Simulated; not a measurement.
# Ag4Hg2S4, PBE: a self-consistent calculation at fixed positions

Program: an electronic-structure code (development build), plane waves with its own PAW datasets. The cell is strained, with displaced atoms. It was generated, and needn't be a real material.

## Input

Lengths are in Å, energies in eV and positions fractional. Keys for the starting density, mixing and convergence are left out.

```yaml
crystal:
  lattice:
    - [4.093783, 0.012698, -0.011649]
    - [0.025163, 8.154768, 0.00487]
    - [-1.981551, -0.002263, 6.392241]
  atoms:
    - { symbol: Ag, position: [0.573344, 0.144688, 0.367578] }
    - { symbol: Ag, position: [0.389004, 0.655355, 0.113559] }
    - { symbol: Ag, position: [0.367844, 0.862411, 0.635602] }
    - { symbol: Ag, position: [0.602755, 0.335269, 0.97287] }
    - { symbol: Hg, position: [0.040844, 0.011894, 0.024203] }
    - { symbol: Hg, position: [0.02381, 0.514458, 0.484674] }
    - { symbol: S, position: [0.270222, 0.362204, 0.270207] }
    - { symbol: S, position: [0.785837, 0.858647, 0.26986] }
    - { symbol: S, position: [0.79198, 0.631499, 0.761531] }
    - { symbol: S, position: [0.173484, 0.123065, 0.727238] }
kpoints:
  mp_grid: { grid: [5, 3, 3], shift: [0.0, 0.0, 0.5] }
magnetization:
  spin_polarized: false
scf:
  occupations: { method: fermi_dirac }
  lower_state_search: "off"
hamiltonian:
  pseudopotentials: { kind: paw }
  xc: pbe
basis:
  ecutwfc: 420
```

## Result

- Free energy: -61596.9002 eV per cell, -6159.6900 eV per atom (its zero depends on the PAW datasets)
- Energy extrapolated to zero smearing: -61596.8982 eV per cell
- Valence electrons: 140
- k-points at the start of the run: 23
- Spin: not polarised

Electrons near each atom are the smooth valence density's integral over a sphere (radii in Å: Ag 1.40, Hg 1.40, S 1.32). The spheres may overlap, only waves up to 11 Å⁻¹ are summed, and the values aren't ionic charges.

| Atom | Electrons |
|---|---|
| Ag 1 | 18.20 |
| Ag 2 | 18.01 |
| Ag 3 | 18.01 |
| Ag 4 | 17.89 |
| Hg 5 | 18.60 |
| Hg 6 | 18.60 |
| S 7 | 5.57 |
| S 8 | 5.30 |
| S 9 | 5.20 |
| S 10 | 5.32 |

Long-wave Fourier components of the smooth valence density, as its integral over the cell times exp(-iG·r), in electrons:

| h k l | d, Å | Re | Im |
|---|---|---|---|
| 0 1 0 | 8.155 | 3.57 | -0.47 |
| 0 0 1 | 6.387 | 5.31 | -12.4 |
| 0 1 1 | 5.031 | -4.20 | -0.77 |
| 0 1 -1 | 5.025 | 11.3 | -9.54 |
| 0 2 0 | 4.077 | 9.54 | -5.56 |
| 1 0 0 | 3.907 | -14.1 | -10.6 |
| 1 0 -1 | 3.890 | -9.45 | -2.80 |
| 1 1 0 | 3.532 | 16.8 | 0.38 |
| 1 1 -1 | 3.518 | 24.3 | -2.30 |
| 1 -1 0 | 3.515 | -19.1 | -7.87 |
| 1 -1 -1 | 3.503 | 28.1 | -1.07 |
| 0 2 1 | 3.439 | -25.1 | 2.85 |
| 0 2 -1 | 3.435 | 11.9 | 1.42 |
| 0 0 2 | 3.193 | 25.4 | -9.01 |

This state isn't known to be the ground state.
